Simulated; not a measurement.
# Se2Co2, a composed functional: a self-consistent calculation at fixed positions

Program: an electronic-structure code (development build), plane waves with its own PAW datasets. The cell is a known structure type with other elements put in, at an estimated volume. It was generated, and needn't be a real material.

## Input

Lengths are in Å, energies in eV and positions fractional. Keys for the starting density, mixing and convergence are left out.

```yaml
crystal:
  lattice:
    - [1.800665, 3.118841, 0.0]
    - [-1.800665, 3.118841, 0.0]
    - [0.0, 0.0, 5.456262]
  atoms:
    - { symbol: Se, position: [0.3333, 0.3334, 0.25] }
    - { symbol: Se, position: [0.6666, 0.6667, 0.75] }
    - { symbol: Co, position: [0.0, 0.0, 0.0], spin: 3.0 }
    - { symbol: Co, position: [0.0, 0.0, 0.5], spin: -3.0 }
kpoints:
  mp_grid: { grid: [6, 6, 4], shift: [0, 0, 0] }
magnetization:
  spin_polarized: true
scf:
  occupations: { method: fermi_dirac }
hamiltonian:
  pseudopotentials: { kind: paw }
  xc:
    exchange: pbe
    correlation: pbe
    exx: { coeff: 0.268, omega: 0.295 }
basis:
  ecutwfc: 420
```

## Result

- Free energy: -21191.3802 eV per cell, -5297.8450 eV per atom (its zero depends on the PAW datasets)
- Energy extrapolated to zero smearing: -21191.3799 eV per cell
- Valence electrons: 66
- k-points at the start of the run: 47
- Spin: collinear
- Total spin moment of the cell: about 0.0 μB

Electrons near each atom are the smooth valence density's integral over a sphere (radii in Å: Se 1.40, Co 1.39). The spheres may overlap, only waves up to 11 Å⁻¹ are summed, and the values aren't ionic charges. The spin moments are the program's own, from other spheres that don't overlap.

| Atom | Electrons | Spin moment, μB |
|---|---|---|
| Se 1 | 15.37 | 0.00 |
| Se 2 | 15.37 | 0.00 |
| Co 3 | 16.55 | 2.38 |
| Co 4 | 16.55 | -2.38 |

Long-wave Fourier components of the smooth valence density, as its integral over the cell times exp(-iG·r), in electrons:

| h k l | d, Å | Re | Im |
|---|---|---|---|
| 0 1 0 | 3.119 | 14.3 | 0.00 |
| 1 0 0 | 3.119 | 14.3 | 0.00 |
| 1 1 0 | 3.119 | 14.3 | 0.00 |
| 0 0 2 | 2.728 | 3.42 | 0.00 |
| 0 1 1 | 2.708 | -17.6 | 0.01 |
| 0 1 -1 | 2.708 | 17.6 | -0.01 |
| 1 0 1 | 2.708 | -17.6 | -0.01 |
| 1 0 -1 | 2.708 | 17.6 | 0.01 |
| 1 1 1 | 2.708 | 17.6 | 0.00 |
| 1 1 -1 | 2.708 | -17.6 | 0.00 |
| 0 1 2 | 2.053 | 27.6 | 0.00 |
| 0 1 -2 | 2.053 | 27.6 | 0.00 |
| 1 0 2 | 2.053 | 27.6 | 0.00 |
| 1 0 -2 | 2.053 | 27.6 | 0.00 |

This state isn't known to be the ground state.
